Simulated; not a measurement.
# Hg6, r2SCAN: a self-consistent calculation at fixed positions

Program: an electronic-structure code (development build), plane waves with its own PAW datasets. The cell matches entry 1538509 of the Crystallography Open Database, at 1.033 times its volume per atom.

## Input

Lengths are in Å, energies in eV and positions fractional. Keys for the starting density, mixing and convergence are left out.

```yaml
crystal:
  lattice:
    - [4.588748, 0.0, 0.0]
    - [-2.294374, 3.973977, 0.0]
    - [0.0, 0.0, 7.823107]
  atoms:
    - { symbol: Hg, position: [0.0, 0.0, 0.25] }
    - { symbol: Hg, position: [0.0, 0.0, 0.75] }
    - { symbol: Hg, position: [0.6667, 0.3333, 0.0] }
    - { symbol: Hg, position: [0.3333, 0.6667, 0.25] }
    - { symbol: Hg, position: [0.3334, 0.6667, 0.75] }
    - { symbol: Hg, position: [0.6667, 0.3333, 0.5] }
kpoints:
  mp_grid: { grid: [5, 5, 3], shift: [0.0, 0.0, 0.5] }
magnetization:
  spin_polarized: false
scf:
  occupations: { method: fermi_dirac }
  lower_state_search: "off"
hamiltonian:
  pseudopotentials: { kind: paw }
  xc: r2scan
basis:
  ecutwfc: 500
```

## Result

- Free energy: -82965.5112 eV per cell, -13827.5852 eV per atom (its zero depends on the PAW datasets)
- Energy extrapolated to zero smearing: -82965.4409 eV per cell
- Valence electrons: 120
- k-points at the start of the run: 26
- Spin: not polarised

Electrons near each atom are the smooth valence density's integral over a sphere (radii in Å: Hg 1.40). The spheres may overlap, only waves up to 11 Å⁻¹ are summed, and the values aren't ionic charges.

| Atom | Electrons |
|---|---|
| Hg 1 | 18.72 |
| Hg 2 | 18.72 |
| Hg 3 | 18.54 |
| Hg 4 | 18.72 |
| Hg 5 | 18.72 |
| Hg 6 | 18.54 |

Long-wave Fourier components of the smooth valence density, as its integral over the cell times exp(-iG·r), in electrons:

| h k l | d, Å | Re | Im |
|---|---|---|---|
| 0 1 0 | 3.974 | -0.03 | -0.07 |
| 1 0 0 | 3.974 | -0.04 | 0.07 |
| 1 -1 0 | 3.974 | -0.05 | -0.06 |
| 0 0 2 | 3.912 | -29.9 | 0.00 |
| 0 1 2 | 2.788 | -23.4 | -40.6 |
| 0 1 -2 | 2.788 | -23.4 | -40.6 |
| 1 0 2 | 2.788 | -23.4 | 40.6 |
| 1 0 -2 | 2.788 | -23.4 | 40.6 |
| 1 -1 2 | 2.788 | -23.5 | -40.6 |
| 1 -1 -2 | 2.788 | -23.5 | -40.6 |
| 1 1 0 | 2.294 | 56.7 | -0.01 |
| 1 -2 0 | 2.294 | 56.7 | -0.01 |
| 2 -1 0 | 2.294 | 56.7 | -0.01 |
| 0 2 0 | 1.987 | -0.06 | 0.09 |

This state isn't known to be the ground state.
